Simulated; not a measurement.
# Ba2O6Pb2, r2SCAN: a self-consistent calculation at fixed positions

Program: an electronic-structure code (development build), plane waves with its own PAW datasets. The cell is disordered. It was generated, and needn't be a real material.

## Input

Lengths are in Å, energies in eV and positions fractional. Keys for the starting density, mixing and convergence are left out.

```yaml
crystal:
  lattice:
    - [5.611442, 0.407683, -0.32304]
    - [-1.278704, 5.01741, 0.25817]
    - [-0.658385, -1.070808, 5.781186]
  atoms:
    - { symbol: Ba, position: [0.855599, 0.137291, 0.290969] }
    - { symbol: Ba, position: [0.259014, 0.757087, 0.06452] }
    - { symbol: O, position: [0.816695, 0.427336, 0.93564] }
    - { symbol: O, position: [0.609467, 0.931638, 0.661645] }
    - { symbol: O, position: [0.919733, 0.12893, 0.851904] }
    - { symbol: O, position: [0.231656, 0.972517, 0.61529] }
    - { symbol: O, position: [0.118361, 0.342814, 0.722119] }
    - { symbol: O, position: [0.614123, 0.637648, 0.843277] }
    - { symbol: Pb, position: [0.881704, 0.674009, 0.597253] }
    - { symbol: Pb, position: [0.398361, 0.442518, 0.487908] }
kpoints:
  mp_grid: { grid: [4, 4, 3], shift: [0.0, 0.0, 0.0] }
magnetization:
  spin_polarized: false
scf:
  occupations: { method: fermi_dirac }
  lower_state_search: "off"
hamiltonian:
  pseudopotentials: { kind: paw }
  xc: r2scan
basis:
  ecutwfc: 500
```

## Result

- Free energy: -39167.6359 eV per cell, -3916.7636 eV per atom (its zero depends on the PAW datasets)
- Energy extrapolated to zero smearing: -39167.5587 eV per cell
- Valence electrons: 84
- k-points at the start of the run: 26
- Spin: not polarised

Electrons near each atom are the smooth valence density's integral over a sphere (radii in Å: Ba 1.40, O 0.95, Pb 1.40). The spheres may overlap, only waves up to 11 Å⁻¹ are summed, and the values aren't ionic charges.

| Atom | Electrons |
|---|---|
| Ba 1 | 7.47 |
| Ba 2 | 7.41 |
| O 3 | 5.49 |
| O 4 | 5.45 |
| O 5 | 5.43 |
| O 6 | 5.49 |
| O 7 | 5.55 |
| O 8 | 5.57 |
| Pb 9 | 12.24 |
| Pb 10 | 12.12 |

Long-wave Fourier components of the smooth valence density, as its integral over the cell times exp(-iG·r), in electrons:

| h k l | d, Å | Re | Im |
|---|---|---|---|
| 0 0 1 | 5.766 | -12.8 | 21.4 |
| 1 0 0 | 5.431 | 6.42 | 5.02 |
| 0 1 0 | 5.054 | -7.99 | 3.75 |
| 1 0 -1 | 4.424 | 9.06 | 1.17 |
| 1 -1 0 | 4.136 | 6.06 | 5.54 |
| 0 1 -1 | 4.085 | 6.67 | 1.44 |
| 1 0 1 | 3.607 | -0.45 | 8.53 |
| 0 1 1 | 3.568 | -2.38 | -3.07 |
| 1 -1 -1 | 3.431 | -13.2 | -1.06 |
| 1 1 0 | 3.377 | 1.76 | -5.79 |
| 1 -1 1 | 3.295 | -11.4 | 9.21 |
| 1 1 -1 | 3.235 | 0.66 | -0.20 |
| 0 0 2 | 2.883 | 3.93 | -4.61 |
| 1 0 -2 | 2.790 | 2.76 | -2.60 |

This state isn't known to be the ground state.
